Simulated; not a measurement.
# SnMnNa6, PBE: a self-consistent calculation at fixed positions

Program: an electronic-structure code (development build), plane waves with its own PAW datasets. The cell is a known structure type with other elements put in, then strained and with its atoms displaced. It was generated, and needn't be a real material.

## Input

Lengths are in Å, energies in eV and positions fractional. Keys for the starting density, mixing and convergence are left out.

```yaml
crystal:
  lattice:
    - [3.104146, 5.421191, -0.156744]
    - [-3.382794, 5.582068, -0.033367]
    - [-0.014577, -3.763352, 5.724165]
  atoms:
    - { symbol: Sn, position: [0.999856, 0.015472, 0.983494] }
    - { symbol: Mn, position: [0.477131, 0.521629, 0.496918] }
    - { symbol: Na, position: [0.405093, 0.796072, 0.240676] }
    - { symbol: Na, position: [0.032222, 0.438437, 0.276553] }
    - { symbol: Na, position: [0.784345, 0.020249, 0.242987] }
    - { symbol: Na, position: [0.572895, 0.185913, 0.756896] }
    - { symbol: Na, position: [0.959482, 0.594842, 0.74425] }
    - { symbol: Na, position: [0.191837, 0.986582, 0.752556] }
kpoints:
  mp_grid: { grid: [4, 4, 3], shift: [0.0, 0.5, 0.0] }
magnetization:
  spin_polarized: false
scf:
  occupations: { method: fermi_dirac }
  lower_state_search: "off"
hamiltonian:
  pseudopotentials: { kind: paw }
  xc: pbe
basis:
  ecutwfc: 420
```

## Result

- Free energy: -18832.1763 eV per cell, -2354.0220 eV per atom (its zero depends on the PAW datasets)
- Energy extrapolated to zero smearing: -18831.9104 eV per cell
- Valence electrons: 83
- k-points at the start of the run: 24
- Spin: not polarised

Electrons near each atom are the smooth valence density's integral over a sphere (radii in Å: Sn 1.40, Mn 1.40, Na 1.40). The spheres may overlap, only waves up to 11 Å⁻¹ are summed, and the values aren't ionic charges.

| Atom | Electrons |
|---|---|
| Sn 1 | 12.59 |
| Mn 2 | 14.01 |
| Na 3 | 8.50 |
| Na 4 | 8.47 |
| Na 5 | 8.37 |
| Na 6 | 8.55 |
| Na 7 | 8.47 |
| Na 8 | 8.57 |

Long-wave Fourier components of the smooth valence density, as its integral over the cell times exp(-iG·r), in electrons:

| h k l | d, Å | Re | Im |
|---|---|---|---|
| 0 0 1 | 5.655 | -1.93 | 1.07 |
| 0 1 0 | 5.437 | 5.75 | 2.11 |
| 1 1 -1 | 5.282 | 4.98 | -0.95 |
| 1 0 0 | 5.121 | 4.77 | -2.07 |
| 0 1 -1 | 4.701 | 20.1 | -5.31 |
| 1 0 -1 | 4.701 | 18.2 | 0.18 |
| 1 1 0 | 4.538 | 17.5 | 0.86 |
| 0 1 1 | 3.431 | 27.2 | 0.49 |
| 1 1 -2 | 3.417 | 24.9 | -2.74 |
| 1 0 1 | 3.270 | 20.7 | 3.49 |
| 1 2 -1 | 3.260 | -0.12 | -2.63 |
| 1 -1 0 | 3.239 | 0.86 | 2.65 |
| 2 1 -1 | 3.121 | 1.24 | -3.24 |
| 1 0 -2 | 2.950 | -7.95 | -4.38 |

This state isn't known to be the ground state.
